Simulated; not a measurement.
# P2Li6, r2SCAN: a self-consistent calculation at fixed positions

Program: an electronic-structure code (development build), plane waves with its own PAW datasets. The cell is a known structure type with other elements put in, at an estimated volume. It was generated, and needn't be a real material.

## Input

Lengths are in Å, energies in eV and positions fractional. Keys for the starting density, mixing and convergence are left out.

```yaml
crystal:
  lattice:
    - [2.133514, 3.695351, 0.0]
    - [-2.133514, 3.695351, 0.0]
    - [0.0, 0.0, 7.596417]
  atoms:
    - { symbol: P, position: [0.3333, 0.3334, 0.25] }
    - { symbol: P, position: [0.6666, 0.6667, 0.75] }
    - { symbol: Li, position: [0.0, 0.0, 0.25] }
    - { symbol: Li, position: [0.0, 0.0, 0.75] }
    - { symbol: Li, position: [0.3333, 0.3334, 0.597] }
    - { symbol: Li, position: [0.6666, 0.6667, 0.097] }
    - { symbol: Li, position: [0.3333, 0.3334, 0.903] }
    - { symbol: Li, position: [0.6667, 0.6667, 0.403] }
kpoints:
  mp_grid: { grid: [5, 5, 3], shift: [0.0, 0.0, 0.5] }
magnetization:
  spin_polarized: false
scf:
  occupations: { method: gaussian, width: 0.0549 }
  lower_state_search: "off"
hamiltonian:
  pseudopotentials: { kind: paw }
  xc: r2scan
basis:
  ecutwfc: 500
```

## Result

- Free energy: -2755.4011 eV per cell, -344.4251 eV per atom (its zero depends on the PAW datasets)
- Energy extrapolated to zero smearing: -2755.4011 eV per cell
- Valence electrons: 28
- k-points at the start of the run: 38
- Spin: not polarised

Electrons near each atom are the smooth valence density's integral over a sphere (radii in Å: P 1.39, Li 1.40). The spheres may overlap, only waves up to 11 Å⁻¹ are summed, and the values aren't ionic charges.

| Atom | Electrons |
|---|---|
| P 1 | 4.53 |
| P 2 | 4.53 |
| Li 3 | 2.93 |
| Li 4 | 2.93 |
| Li 5 | 2.74 |
| Li 6 | 2.74 |
| Li 7 | 2.74 |
| Li 8 | 2.74 |

Long-wave Fourier components of the smooth valence density, as its integral over the cell times exp(-iG·r), in electrons:

| h k l | d, Å | Re | Im |
|---|---|---|---|
| 0 0 2 | 3.798 | -7.11 | 0.00 |
| 0 1 0 | 3.695 | -2.79 | 0.00 |
| 1 0 0 | 3.695 | -2.79 | 0.00 |
| 1 1 0 | 3.695 | -2.79 | 0.00 |
| 0 1 1 | 3.323 | -0.09 | 0.00 |
| 0 1 -1 | 3.323 | 0.09 | 0.00 |
| 1 0 1 | 3.323 | -0.09 | 0.00 |
| 1 0 -1 | 3.323 | 0.09 | 0.00 |
| 1 1 1 | 3.323 | 0.09 | 0.00 |
| 1 1 -1 | 3.323 | -0.09 | 0.00 |
| 0 1 2 | 2.649 | -3.45 | 0.00 |
| 0 1 -2 | 2.649 | -3.45 | 0.00 |
| 1 0 2 | 2.649 | -3.45 | 0.00 |
| 1 0 -2 | 2.649 | -3.45 | 0.00 |

This state isn't known to be the ground state.
